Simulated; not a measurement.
# Pb2Tl4Hf2Se8, a composed functional: a self-consistent calculation at fixed positions

Program: an electronic-structure code (development build), plane waves with its own PAW datasets. The cell is a slab in vacuum. It was generated, and needn't be a real material.

## Input

Lengths are in Å, energies in eV and positions fractional. Keys for the starting density, mixing and convergence are left out.

```yaml
crystal:
  lattice:
    - [8.978176, 0.0, 0.0]
    - [3.044926, -9.127287, 0.0]
    - [0.0, 0.0, 14.715868]
  atoms:
    - { symbol: Pb, position: [0.728287, 0.177745, 0.314691] }
    - { symbol: Pb, position: [0.667143, 0.294025, 0.068126] }
    - { symbol: Tl, position: [0.231617, 0.204734, 0.347631] }
    - { symbol: Tl, position: [0.491111, 0.963305, 0.162273] }
    - { symbol: Tl, position: [0.185191, 0.340626, 0.067198] }
    - { symbol: Tl, position: [0.888737, 0.536766, 0.236768] }
    - { symbol: Hf, position: [0.030207, 0.948207, 0.161563] }
    - { symbol: Hf, position: [0.434257, 0.59256, 0.263392] }
    - { symbol: Se, position: [0.234354, 0.904603, 0.274251] }
    - { symbol: Se, position: [0.819668, 0.972136, 0.030895] }
    - { symbol: Se, position: [0.125057, 0.611204, 0.101966] }
    - { symbol: Se, position: [0.20784, 0.943224, 0.031673] }
    - { symbol: Se, position: [0.957719, 0.20472, 0.179619] }
    - { symbol: Se, position: [0.849432, 0.893078, 0.320522] }
    - { symbol: Se, position: [0.450782, 0.286782, 0.211221] }
    - { symbol: Se, position: [0.564413, 0.657744, 0.134555] }
kpoints:
  mp_grid: { grid: [2, 2, 1], shift: [0.0, 0.0, 0.0] }
magnetization:
  spin_polarized: false
scf:
  occupations: { method: fermi_dirac }
  lower_state_search: "off"
hamiltonian:
  pseudopotentials: { kind: paw }
  xc: { exchange: { rpbe: 0.11, b88: 0.89 }, correlation: vwn5 }
basis:
  ecutwfc: 420
```

## Result

- Free energy: -146244.5418 eV per cell, -9140.2839 eV per atom (its zero depends on the PAW datasets)
- Energy extrapolated to zero smearing: -146244.4151 eV per cell
- Valence electrons: 260
- k-points at the start of the run: 4
- Spin: not polarised

Electrons near each atom are the smooth valence density's integral over a sphere (radii in Å: Pb 1.40, Tl 1.40, Hf 1.40, Se 1.40). The spheres may overlap, only waves up to 11 Å⁻¹ are summed, and the values aren't ionic charges.

| Atom | Electrons |
|---|---|
| Pb 1 | 12.01 |
| Pb 2 | 11.85 |
| Tl 3 | 11.15 |
| Tl 4 | 11.23 |
| Tl 5 | 11.31 |
| Tl 6 | 11.20 |
| Hf 7 | 24.19 |
| Hf 8 | 23.75 |
| Se 9 | 15.19 |
| Se 10 | 14.93 |
| Se 11 | 14.96 |
| Se 12 | 14.99 |
| Se 13 | 15.24 |
| Se 14 | 14.98 |
| Se 15 | 15.06 |
| Se 16 | 15.10 |

Long-wave Fourier components of the smooth valence density, as its integral over the cell times exp(-iG·r), in electrons:

| h k l | d, Å | Re | Im |
|---|---|---|---|
| 0 0 1 | 14.716 | 85.6 | -190 |
| 0 1 0 | 9.127 | 37.0 | 1.14 |
| 1 0 0 | 8.517 | 14.9 | -15.4 |
| 0 1 1 | 7.756 | 16.4 | -13.0 |
| 0 1 -1 | 7.756 | 11.0 | 21.9 |
| 1 1 0 | 7.527 | 55.8 | 6.22 |
| 1 0 1 | 7.371 | 4.44 | -10.3 |
| 1 0 -1 | 7.371 | 26.8 | -4.92 |
| 0 0 2 | 7.358 | -63.4 | -70.7 |
| 1 1 1 | 6.702 | 20.0 | -40.9 |
| 1 1 -1 | 6.702 | 22.1 | 45.0 |
| 0 1 2 | 5.728 | 15.8 | -4.07 |
| 0 1 -2 | 5.728 | 3.67 | -7.40 |
| 1 0 2 | 5.568 | 8.78 | -8.36 |

This state isn't known to be the ground state.
